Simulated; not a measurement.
# AlO2Cu, revPBE: a self-consistent calculation at fixed positions

Program: an electronic-structure code (development build), plane waves with its own PAW datasets. The cell matches entry 1537362 of the Crystallography Open Database, at 1.038 times its volume per atom.

## Input

Lengths are in Å, energies in eV and positions fractional. Keys for the starting density, mixing and convergence are left out.

```yaml
crystal:
  lattice:
    - [0.0, -1.494155, 2.484179]
    - [0.703762, -1.318027, -2.484179]
    - [5.266741, 1.318027, 2.484179]
  atoms:
    - { symbol: Al, position: [0.5, 0.5, 0.5] }
    - { symbol: O, position: [0.88, 0.12, 0.36] }
    - { symbol: O, position: [0.12, 0.88, 0.64] }
    - { symbol: Cu, position: [0.0, 0.0, 0.0] }
kpoints:
  mp_grid: { grid: [7, 7, 3], shift: [0.5, 0.5, 0.5] }
magnetization:
  spin_polarized: false
scf:
  occupations: { method: fermi_dirac, width: 0.0371 }
  lower_state_search: "off"
hamiltonian:
  pseudopotentials: { kind: paw }
  xc: revpbe
basis:
  ecutwfc: 420
```

## Result

- Free energy: -8308.1812 eV per cell, -2077.0453 eV per atom (its zero depends on the PAW datasets)
- Energy extrapolated to zero smearing: -8308.1812 eV per cell
- Valence electrons: 34
- k-points at the start of the run: 44
- Spin: not polarised

Electrons near each atom are the smooth valence density's integral over a sphere (radii in Å: Al 1.40, O 0.95, Cu 1.40). The spheres may overlap, only waves up to 11 Å⁻¹ are summed, and the values aren't ionic charges.

| Atom | Electrons |
|---|---|
| Al 1 | 4.47 |
| O 2 | 5.90 |
| O 3 | 5.90 |
| Cu 4 | 18.35 |

Long-wave Fourier components of the smooth valence density, as its integral over the cell times exp(-iG·r), in electrons:

| h k l | d, Å | Re | Im |
|---|---|---|---|
| 0 0 1 | 5.731 | 8.45 | 0.00 |
| 0 0 2 | 2.866 | 13.0 | 0.00 |
| 1 0 0 | 2.484 | 18.8 | 0.00 |
| 1 -1 1 | 2.484 | 18.8 | 0.00 |
| 0 1 0 | 2.484 | 18.8 | 0.00 |
| 1 0 1 | 2.410 | 13.5 | 0.00 |
| 1 -1 0 | 2.410 | 13.5 | 0.00 |
| 0 1 -1 | 2.410 | 13.5 | 0.00 |
| 0 1 1 | 2.168 | 5.34 | 0.00 |
| 1 -1 2 | 2.168 | 5.34 | 0.00 |
| 1 0 -1 | 2.168 | 5.34 | 0.00 |
| 1 -1 -1 | 2.028 | 6.54 | 0.00 |
| 0 1 -2 | 2.028 | 6.54 | 0.00 |
| 1 0 2 | 2.028 | 6.54 | 0.00 |

This state isn't known to be the ground state.
